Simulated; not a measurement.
# Ni4Si4Tm2, PBE +U: a self-consistent calculation at fixed positions

Program: an electronic-structure code (development build), plane waves with its own PAW datasets. The cell matches entry 1537820 of the Crystallography Open Database, at 1.012 times its volume per atom.

## Input

Lengths are in Å, energies in eV and positions fractional. Keys for the starting density, mixing and convergence are left out.

```yaml
crystal:
  lattice:
    - [0.0, 3.9295395, 0.0]
    - [1.96476975, -1.96476975, 4.77689037]
    - [-3.9295395, 0.0, 9.55378075]
  atoms:
    - { symbol: Ni, position: [0.125, 0.25, 0.625], spin: 2.0 }
    - { symbol: Ni, position: [0.625, 0.25, 0.125], spin: 2.0 }
    - { symbol: Ni, position: [0.375, 0.75, 0.875], spin: 2.0 }
    - { symbol: Ni, position: [0.875, 0.75, 0.375], spin: 2.0 }
    - { symbol: Si, position: [0.1875, 0.375, 0.1875] }
    - { symbol: Si, position: [0.6875, 0.375, 0.6875] }
    - { symbol: Si, position: [0.3125, 0.625, 0.3125] }
    - { symbol: Si, position: [0.8125, 0.625, 0.8125] }
    - { symbol: Tm, position: [0.0, 0.0, 0.0], spin: 2.0 }
    - { symbol: Tm, position: [0.5, 0.0, 0.5], spin: 2.0 }
kpoints:
  mp_grid: { grid: [5, 5, 3], shift: [0.0, 0.0, 0.0] }
magnetization:
  spin_polarized: true
scf:
  occupations: { method: gaussian, width: 0.0112 }
hamiltonian:
  pseudopotentials: { kind: paw }
  xc: pbe
  hubbard:
    projectors: all-electron-ortho-atomic
    sites:
      - { species: Ni, l: d, u_eff: 5.58 }
      - { species: Tm, l: f, u_eff: 5.45 }
basis:
  ecutwfc: 420
```

## Result

- Free energy: -51720.8567 eV per cell, -5172.0857 eV per atom (its zero depends on the PAW datasets)
- Energy extrapolated to zero smearing: -51720.8564 eV per cell
- Valence electrons: 134
- k-points at the start of the run: 38 (the crystal's symmetry wasn't imposed)
- Spin: collinear
- Total spin moment of the cell: about 4.0 μB

Electrons near each atom are the smooth valence density's integral over a sphere (radii in Å: Ni 1.38, Si 1.40, Tm 1.40). The spheres may overlap, only waves up to 11 Å⁻¹ are summed, and the values aren't ionic charges. The spin moments are the program's own, from other spheres that don't overlap.

| Atom | Electrons | Spin moment, μB |
|---|---|---|
| Ni 1 | 18.15 | 0.04 |
| Ni 2 | 18.15 | 0.04 |
| Ni 3 | 18.15 | 0.04 |
| Ni 4 | 18.15 | 0.04 |
| Si 5 | 3.76 | 0.01 |
| Si 6 | 3.76 | 0.01 |
| Si 7 | 3.76 | 0.01 |
| Si 8 | 3.76 | 0.01 |
| Tm 9 | 20.80 | 1.88 |
| Tm 10 | 20.80 | 1.88 |

Long-wave Fourier components of the smooth valence density, as its integral over the cell times exp(-iG·r), in electrons:

| h k l | d, Å | Re | Im |
|---|---|---|---|
| 0 1 2 | 4.777 | -25.7 | 0.00 |
| 0 0 2 | 3.634 | 29.7 | 0.00 |
| 1 0 1 | 3.634 | 29.7 | 0.00 |
| 1 -1 -1 | 3.634 | 29.7 | 0.00 |
| 0 1 0 | 3.634 | 29.7 | 0.00 |
| 1 0 -1 | 2.779 | -19.8 | 0.00 |
| 1 -1 1 | 2.779 | -19.8 | 0.00 |
| 0 1 4 | 2.474 | 28.8 | 0.00 |
| 1 1 3 | 2.474 | 28.8 | 0.00 |
| 1 -2 -3 | 2.474 | 28.8 | 0.00 |
| 0 2 2 | 2.474 | 28.8 | 0.00 |
| 1 0 3 | 2.402 | 75.1 | 0.00 |
| 1 -1 -3 | 2.402 | 75.1 | 0.00 |
| 1 1 1 | 2.402 | 75.1 | 0.00 |

This state isn't known to be the ground state. An open f shell has many self-consistent states, and a run often ends in a higher one.
